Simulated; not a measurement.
# O10RbNb3Sr2, PBE: a self-consistent calculation at fixed positions

Program: an electronic-structure code (development build), plane waves with its own PAW datasets. The cell is strained, with displaced atoms. It was generated, and needn't be a real material.

## Input

Lengths are in Å, energies in eV and positions fractional. Keys for the starting density, mixing and convergence are left out.

```yaml
crystal:
  lattice:
    - [3.89805692, 0.00073068, -0.00066974]
    - [0.00073068, 3.9095447, 0.00860206]
    - [-0.00262623, 0.03373102, 15.33052885]
  atoms:
    - { symbol: O, position: [0.9930484, 0.49953375, 0.26578685] }
    - { symbol: O, position: [0.49801218, 0.00307164, 0.26490872] }
    - { symbol: O, position: [0.00320575, 0.49825193, 0.73562699] }
    - { symbol: O, position: [0.49735563, 0.99473609, 0.73577704] }
    - { symbol: O, position: [0.99734809, 0.00189609, 0.39938807] }
    - { symbol: O, position: [0.00262732, 0.99718002, 0.5996743] }
    - { symbol: Rb, position: [0.50324987, 0.50059643, 0.5006784] }
    - { symbol: O, position: [0.99512201, 0.50110837, 0.99978181] }
    - { symbol: O, position: [0.5102075, 0.99911439, 0.0002447] }
    - { symbol: Nb, position: [0.00293731, 0.99220687, 0.99873702], spin: 1.0 }
    - { symbol: Nb, position: [0.00721968, 0.99606673, 0.28818802], spin: 1.0 }
    - { symbol: Nb, position: [0.00137577, 0.99733789, 0.71207989], spin: 1.0 }
    - { symbol: Sr, position: [0.50085794, 0.49401781, 0.14751405] }
    - { symbol: Sr, position: [0.49704017, 0.49666129, 0.85364065] }
    - { symbol: O, position: [0.00175326, 0.99392464, 0.12953194] }
    - { symbol: O, position: [0.9998846, 0.00360903, 0.86911438] }
kpoints:
  mp_grid: { grid: [5, 5, 2], shift: [0.5, 0.5, 0.5] }
magnetization:
  spin_polarized: true
scf:
  occupations: { method: fermi_dirac }
hamiltonian:
  pseudopotentials: { kind: paw }
  xc: pbe
basis:
  ecutwfc: 420
```

## Result

- Free energy: -29706.7325 eV per cell, -1856.6708 eV per atom (its zero depends on the PAW datasets)
- Energy extrapolated to zero smearing: -29706.7325 eV per cell
- Valence electrons: 128
- k-points at the start of the run: 25
- Spin: collinear, with every site's spin moment under 0.01 μB

Electrons near each atom are the smooth valence density's integral over a sphere (radii in Å: O 0.95, Rb 1.40, Nb 1.40, Sr 1.40). The spheres may overlap, only waves up to 11 Å⁻¹ are summed, and the values aren't ionic charges.

| Atom | Electrons |
|---|---|
| O 1 | 5.79 |
| O 2 | 5.80 |
| O 3 | 5.79 |
| O 4 | 5.79 |
| O 5 | 5.79 |
| O 6 | 5.77 |
| Rb 7 | 7.44 |
| O 8 | 5.81 |
| O 9 | 5.82 |
| Nb 10 | 12.27 |
| Nb 11 | 12.53 |
| Nb 12 | 12.45 |
| Sr 13 | 8.04 |
| Sr 14 | 8.05 |
| O 15 | 5.69 |
| O 16 | 5.71 |

Long-wave Fourier components of the smooth valence density, as the integral over the cell of the density times exp(-iG·r), in electrons:

| h k l | d, Å | Re | Im |
|---|---|---|---|
| 0 0 1 | 15.330 | 17.7 | 0.10 |
| 0 0 2 | 7.665 | -14.3 | 0.34 |
| 0 0 3 | 5.110 | 14.7 | 0.29 |
| 0 1 0 | 3.909 | 28.3 | 0.61 |
| 1 0 0 | 3.898 | 28.3 | -0.17 |
| 0 0 4 | 3.833 | 23.8 | -0.25 |
| 0 1 1 | 3.792 | 1.21 | 0.25 |
| 0 1 -1 | 3.784 | 1.42 | 0.14 |
| 1 0 -1 | 3.778 | 1.04 | 0.15 |
| 1 0 1 | 3.777 | 1.48 | 0.35 |
| 0 1 2 | 3.489 | -5.12 | 0.38 |
| 0 1 -2 | 3.477 | -5.83 | 0.17 |
| 1 0 -2 | 3.475 | -5.40 | 0.61 |
| 1 0 2 | 3.474 | -5.44 | 1.10 |

This state isn't known to be the ground state.
